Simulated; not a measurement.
# NbH2, a composed functional: a self-consistent calculation at fixed positions

Program: an electronic-structure code (development build), plane waves with its own PAW datasets. The cell is a known structure type with other elements put in, then strained and with its atoms displaced. It was generated, and needn't be a real material.

## Input

Lengths are in Å, energies in eV and positions fractional. Keys for the starting density, mixing and convergence are left out.

```yaml
crystal:
  lattice:
    - [0.054303, 2.371879, 2.319935]
    - [2.221028, 0.067765, 2.306472]
    - [2.273365, 2.410754, 0.015428]
  atoms:
    - { symbol: Nb, position: [0.002059, 0.99267, 0.007362] }
    - { symbol: H, position: [0.260497, 0.241999, 0.254935] }
    - { symbol: H, position: [0.759822, 0.765415, 0.735105] }
kpoints:
  mp_grid: { grid: [7, 7, 7], shift: [0.0, 0.0, 0.5] }
magnetization:
  spin_polarized: false
scf:
  occupations: { method: fermi_dirac }
  lower_state_search: "off"
hamiltonian:
  pseudopotentials: { kind: paw }
  xc: { exchange: pbe, correlation: lyp }
basis:
  ecutwfc: 420
```

## Result

- Free energy: -4582.4755 eV per cell, -1527.4918 eV per atom (its zero depends on the PAW datasets)
- Energy extrapolated to zero smearing: -4582.4560 eV per cell
- Valence electrons: 15
- k-points at the start of the run: 172
- Spin: not polarised

Electrons near each atom are the smooth valence density's integral over a sphere (radii in Å: Nb 1.40, H 0.66). The spheres may overlap, only waves up to 11 Å⁻¹ are summed, and the values aren't ionic charges.

| Atom | Electrons |
|---|---|
| Nb 1 | 11.48 |
| H 2 | 0.77 |
| H 3 | 0.77 |

Long-wave Fourier components of the smooth valence density, as its integral over the cell times exp(-iG·r), in electrons:

| h k l | d, Å | Re | Im |
|---|---|---|---|
| 1 1 1 | 2.699 | 5.97 | -0.08 |
| 0 0 1 | 2.676 | 5.81 | -0.28 |
| 1 0 0 | 2.615 | 5.70 | -0.07 |
| 0 1 0 | 2.595 | 5.73 | 0.26 |
| 1 0 1 | 2.355 | 3.81 | -0.26 |
| 1 1 0 | 2.305 | 3.68 | 0.26 |
| 0 1 1 | 2.218 | 3.42 | -0.01 |
| 2 1 1 | 1.658 | 3.13 | -0.15 |
| 1 1 2 | 1.654 | 3.13 | -0.16 |
| 0 1 -1 | 1.637 | 3.02 | 0.17 |
| 1 2 1 | 1.599 | 2.86 | 0.02 |
| 1 0 -1 | 1.598 | 2.86 | 0.00 |
| 1 -1 0 | 1.579 | 2.75 | -0.15 |
| 2 1 2 | 1.434 | 1.50 | -0.11 |

This state isn't known to be the ground state.
